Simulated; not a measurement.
# Pr2O2Te, r2SCAN: a self-consistent calculation at fixed positions

Program: an electronic-structure code (development build), plane waves with its own PAW datasets. The cell is a slab in vacuum. It was generated, and needn't be a real material.

## Input

Lengths are in Å, energies in eV and positions fractional. Keys for the starting density, mixing and convergence are left out.

```yaml
crystal:
  lattice:
    - [4.011282, 0.0, 0.0]
    - [2.074413, -6.679466, 0.0]
    - [0.0, 0.0, 10.936665]
  atoms:
    - { symbol: Pr, position: [0.262809, 0.463621, 0.293311], spin: 2.0 }
    - { symbol: Pr, position: [0.660166, 0.718147, 0.045841], spin: 2.0 }
    - { symbol: O, position: [0.216537, 0.540842, 0.087003] }
    - { symbol: O, position: [0.689666, 0.656541, 0.262453] }
    - { symbol: Te, position: [0.956524, 0.088982, 0.172669] }
kpoints:
  mp_grid: { grid: [5, 3, 1], shift: [0.5, 0.5, 0.0] }
magnetization:
  spin_polarized: true
scf:
  occupations: { method: fermi_dirac }
hamiltonian:
  pseudopotentials: { kind: paw }
  xc: r2scan
basis:
  ecutwfc: 500
```

## Result

- Free energy: -22035.5886 eV per cell, -4407.1177 eV per atom (its zero depends on the PAW datasets)
- Energy extrapolated to zero smearing: -22035.5334 eV per cell
- Valence electrons: 54
- k-points at the start of the run: 8
- Spin: collinear
- Total spin moment of the cell: about 4.0 μB

Electrons near each atom are the smooth valence density's integral over a sphere (radii in Å: Pr 1.40, O 0.95, Te 1.40). The spheres may overlap, only waves up to 11 Å⁻¹ are summed, and the values aren't ionic charges. The spin moments are the program's own, from other spheres that don't overlap.

| Atom | Electrons | Spin moment, μB |
|---|---|---|
| Pr 1 | 10.40 | 2.02 |
| Pr 2 | 10.41 | 2.04 |
| O 3 | 5.65 | -0.08 |
| O 4 | 5.61 | -0.09 |
| Te 5 | 14.08 | -0.26 |

Long-wave Fourier components of the smooth valence density, as its integral over the cell times exp(-iG·r), in electrons:

| h k l | d, Å | Re | Im |
|---|---|---|---|
| 0 0 1 | 10.937 | 20.2 | -37.8 |
| 0 1 0 | 6.679 | -8.90 | 6.57 |
| 0 1 1 | 5.700 | 1.30 | 12.5 |
| 0 1 -1 | 5.700 | 1.60 | 1.54 |
| 0 0 2 | 5.468 | -10.9 | -15.7 |
| 0 1 2 | 4.231 | 0.85 | 0.63 |
| 0 1 -2 | 4.231 | -0.29 | 15.4 |
| 1 1 0 | 3.853 | 1.76 | -0.11 |
| 1 0 0 | 3.831 | 5.57 | 1.72 |
| 0 0 3 | 3.646 | 0.16 | 0.52 |
| 1 1 1 | 3.634 | 1.77 | -7.27 |
| 1 1 -1 | 3.634 | -0.24 | 0.84 |
| 1 0 1 | 3.615 | 2.31 | -2.15 |
| 1 0 -1 | 3.615 | 2.80 | 10.6 |

This state isn't known to be the ground state. An open f shell has many self-consistent states, and a run often ends in a higher one.
